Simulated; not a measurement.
# SeSc, PBE: a self-consistent calculation at fixed positions

Program: an electronic-structure code (development build), plane waves with its own PAW datasets. The cell is a known structure type with other elements put in, at an estimated volume. It was generated, and needn't be a real material.

## Input

Lengths are in Å, energies in eV and positions fractional. Keys for the starting density, mixing and convergence are left out.

```yaml
crystal:
  lattice:
    - [0.0, 2.704946, 2.704946]
    - [2.704946, 0.0, 2.704946]
    - [2.704946, 2.704946, 0.0]
  atoms:
    - { symbol: Se, position: [0.5, 0.5, 0.5] }
    - { symbol: Sc, position: [0.0, 0.0, 0.0] }
kpoints:
  mp_grid: { grid: [6, 6, 6], shift: [0.0, 0.0, 0.0] }
magnetization:
  spin_polarized: false
scf:
  occupations: { method: fermi_dirac }
  lower_state_search: "off"
hamiltonian:
  pseudopotentials: { kind: paw }
  xc: pbe
basis:
  ecutwfc: 420
```

## Result

- Free energy: -7608.0907 eV per cell, -3804.0454 eV per atom (its zero depends on the PAW datasets)
- Energy extrapolated to zero smearing: -7608.0719 eV per cell
- Valence electrons: 27
- k-points at the start of the run: 16
- Spin: not polarised

Electrons near each atom are the smooth valence density's integral over a sphere (radii in Å: Se 1.40, Sc 1.40). The spheres may overlap, only waves up to 11 Å⁻¹ are summed, and the values aren't ionic charges.

| Atom | Electrons |
|---|---|
| Se 1 | 15.29 |
| Sc 2 | 9.68 |

Long-wave Fourier components of the smooth valence density, as its integral over the cell times exp(-iG·r), in electrons:

| h k l | d, Å | Re | Im |
|---|---|---|---|
| 0 0 1 | 3.123 | -4.66 | 0.00 |
| 0 1 0 | 3.123 | -4.66 | 0.00 |
| 1 0 0 | 3.123 | -4.66 | 0.00 |
| 1 1 1 | 3.123 | -4.66 | 0.00 |
| 0 1 1 | 2.705 | 15.9 | 0.00 |
| 1 0 1 | 2.705 | 15.9 | 0.00 |
| 1 1 0 | 2.705 | 15.9 | 0.00 |
| 0 1 -1 | 1.913 | 11.3 | 0.00 |
| 1 0 -1 | 1.913 | 11.3 | 0.00 |
| 1 1 2 | 1.913 | 11.3 | 0.00 |
| 1 2 1 | 1.913 | 11.3 | 0.00 |
| 1 -1 0 | 1.913 | 11.3 | 0.00 |
| 2 1 1 | 1.913 | 11.3 | 0.00 |
| 0 1 2 | 1.631 | -3.27 | 0.00 |

This state isn't known to be the ground state.
